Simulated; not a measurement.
# S6PdNb2, r2SCAN with spin-orbit coupling: a self-consistent calculation at fixed positions

Program: an electronic-structure code (development build), plane waves with its own PAW datasets. The cell is a known structure type with other elements put in, at an estimated volume. It was generated, and needn't be a real material.

## Input

Lengths are in Å, energies in eV and positions fractional. Keys for the starting density, mixing and convergence are left out.

```yaml
crystal:
  lattice:
    - [0.0, 3.315057, 0.0]
    - [5.971054, -1.657528, 0.0]
    - [-1.593314, 1.657528, -9.104401]
  atoms:
    - { symbol: S, position: [0.01129, 0.78154, 0.75896] }
    - { symbol: S, position: [0.98871, 0.21846, 0.24104] }
    - { symbol: Pd, position: [0.0, 0.0, 0.0] }
    - { symbol: S, position: [0.78096, 0.68914, 0.12722] }
    - { symbol: S, position: [0.21904, 0.31086, 0.87278] }
    - { symbol: Nb, position: [0.31514, 0.92395, 0.29367] }
    - { symbol: Nb, position: [0.68486, 0.07605, 0.70633] }
    - { symbol: S, position: [0.34127, 0.22245, 0.53991] }
    - { symbol: S, position: [0.65873, 0.77755, 0.46009] }
kpoints:
  mp_grid: { grid: [6, 3, 2], shift: [0.5, 0.0, 0.5] }
magnetization:
  noncollinear: true
  spin_orbit: true
scf:
  occupations: { method: fermi_dirac }
hamiltonian:
  pseudopotentials: { kind: paw_fr }
  xc: r2scan
basis:
  ecutwfc: 500
```

## Result

- Free energy: -21536.6719 eV per cell, -2392.9635 eV per atom (its zero depends on the PAW datasets)
- Energy extrapolated to zero smearing: -21536.6639 eV per cell
- Valence electrons: 80
- k-points at the start of the run: 18
- Spin: spinor wavefunctions, with every site's spin moment under 0.01 μB

Electrons near each atom are the smooth valence density's integral over a sphere (radii in Å: S 1.32, Pd 1.40, Nb 1.40). The spheres may overlap, only waves up to 11 Å⁻¹ are summed, and the values aren't ionic charges.

| Atom | Electrons |
|---|---|
| S 1 | 5.37 |
| S 2 | 5.37 |
| Pd 3 | 17.45 |
| S 4 | 5.39 |
| S 5 | 5.39 |
| Nb 6 | 11.29 |
| Nb 7 | 11.29 |
| S 8 | 5.38 |
| S 9 | 5.38 |

Long-wave Fourier components of the smooth valence density, as its integral over the cell times exp(-iG·r), in electrons:

| h k l | d, Å | Re | Im |
|---|---|---|---|
| 0 0 1 | 9.104 | 8.21 | 0.00 |
| 0 1 0 | 5.882 | 34.6 | 0.00 |
| 0 1 -1 | 5.381 | -1.66 | 0.00 |
| 0 1 1 | 4.593 | 14.4 | 0.00 |
| 0 0 2 | 4.552 | -2.50 | 0.00 |
| 0 1 -2 | 3.944 | 2.13 | 0.00 |
| 0 1 2 | 3.333 | -0.50 | 0.00 |
| 1 0 0 | 3.168 | 10.1 | 0.00 |
| 1 -1 1 | 3.168 | 10.1 | 0.00 |
| 1 0 1 | 3.118 | 10.7 | 0.00 |
| 1 -1 0 | 3.118 | 10.7 | 0.00 |
| 0 0 3 | 3.035 | 12.9 | 0.00 |
| 0 2 -1 | 2.951 | 4.76 | 0.00 |
| 0 2 0 | 2.941 | 6.06 | 0.00 |

This state isn't known to be the ground state.
